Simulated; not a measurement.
# CsTa3O10Ca2, PBE: a self-consistent calculation at fixed positions

Program: an electronic-structure code (development build), plane waves with its own PAW datasets. The cell is strained, with displaced atoms. It was generated, and needn't be a real material.

## Input

Lengths are in Å, energies in eV and positions fractional. Keys for the starting density, mixing and convergence are left out.

```yaml
crystal:
  lattice:
    - [3.86425544, -0.00035363, -0.01439583]
    - [-0.00035363, 3.87949447, -0.01189053]
    - [-0.05680208, -0.04691684, 15.39631889]
  atoms:
    - { symbol: Cs, position: [0.49257893, 0.48220928, 0.50739643] }
    - { symbol: Ta, position: [0.98651334, 0.99653538, 0.00116943] }
    - { symbol: Ta, position: [0.00773777, 0.99340554, 0.27957537] }
    - { symbol: Ta, position: [0.96122097, 0.99685519, 0.71675979] }
    - { symbol: O, position: [0.97735747, 0.49855273, 0.2508394] }
    - { symbol: O, position: [0.51422868, 0.99905836, 0.2590358] }
    - { symbol: O, position: [0.97514645, 0.49249933, 0.74911505] }
    - { symbol: O, position: [0.48651184, 0.0071876, 0.74826975] }
    - { symbol: O, position: [0.01843704, 0.98795228, 0.12224721] }
    - { symbol: O, position: [0.99880186, 0.99056271, 0.87775434] }
    - { symbol: O, position: [0.00919047, 0.00417877, 0.39388504] }
    - { symbol: O, position: [0.00196103, 0.00063997, 0.60738481] }
    - { symbol: Ca, position: [0.50939408, 0.50348072, 0.14319993] }
    - { symbol: Ca, position: [0.52983068, 0.50062159, 0.85377948] }
    - { symbol: O, position: [0.9812141, 0.49880818, 0.99992763] }
    - { symbol: O, position: [0.51753931, 0.00893847, 0.99420123] }
kpoints:
  mp_grid: { grid: [5, 5, 2], shift: [0.5, 0.0, 0.0] }
magnetization:
  spin_polarized: false
scf:
  occupations: { method: fermi_dirac }
  lower_state_search: "off"
hamiltonian:
  pseudopotentials: { kind: paw }
  xc: pbe
basis:
  ecutwfc: 420
```

## Result

- Free energy: -44795.8616 eV per cell, -2799.7414 eV per atom (its zero depends on the PAW datasets)
- Energy extrapolated to zero smearing: -44795.8616 eV per cell
- Valence electrons: 128
- k-points at the start of the run: 26
- Spin: not polarised

Electrons near each atom are the smooth valence density's integral over a sphere (radii in Å: Cs 1.40, Ta 1.40, O 0.95, Ca 1.40). The spheres may overlap, only waves up to 11 Å⁻¹ are summed, and the values aren't ionic charges.

| Atom | Electrons |
|---|---|
| Cs 1 | 6.70 |
| Ta 2 | 12.67 |
| Ta 3 | 12.24 |
| Ta 4 | 12.41 |
| O 5 | 5.81 |
| O 6 | 5.83 |
| O 7 | 5.80 |
| O 8 | 5.82 |
| O 9 | 5.78 |
| O 10 | 5.76 |
| O 11 | 5.76 |
| O 12 | 5.86 |
| Ca 13 | 8.36 |
| Ca 14 | 8.40 |
| O 15 | 5.85 |
| O 16 | 5.88 |

Long-wave Fourier components of the smooth valence density, as its integral over the cell times exp(-iG·r), in electrons:

| h k l | d, Å | Re | Im |
|---|---|---|---|
| 0 0 1 | 15.396 | 21.6 | 0.63 |
| 0 0 2 | 7.698 | -15.1 | -0.38 |
| 0 0 3 | 5.132 | 10.2 | 1.06 |
| 0 1 0 | 3.879 | 27.3 | 0.08 |
| 1 0 0 | 3.864 | 27.0 | 5.56 |
| 0 0 4 | 3.849 | 23.2 | -1.02 |
| 0 1 -1 | 3.767 | -0.62 | 1.11 |
| 0 1 1 | 3.756 | 0.87 | 0.84 |
| 1 0 -1 | 3.755 | 3.57 | 3.24 |
| 1 0 1 | 3.741 | -1.87 | 1.93 |
| 0 1 -2 | 3.473 | -4.61 | -1.39 |
| 1 0 -2 | 3.464 | -3.77 | -1.08 |
| 0 1 2 | 3.456 | -4.14 | 0.23 |
| 1 0 2 | 3.443 | -4.59 | -2.33 |

This state isn't known to be the ground state.
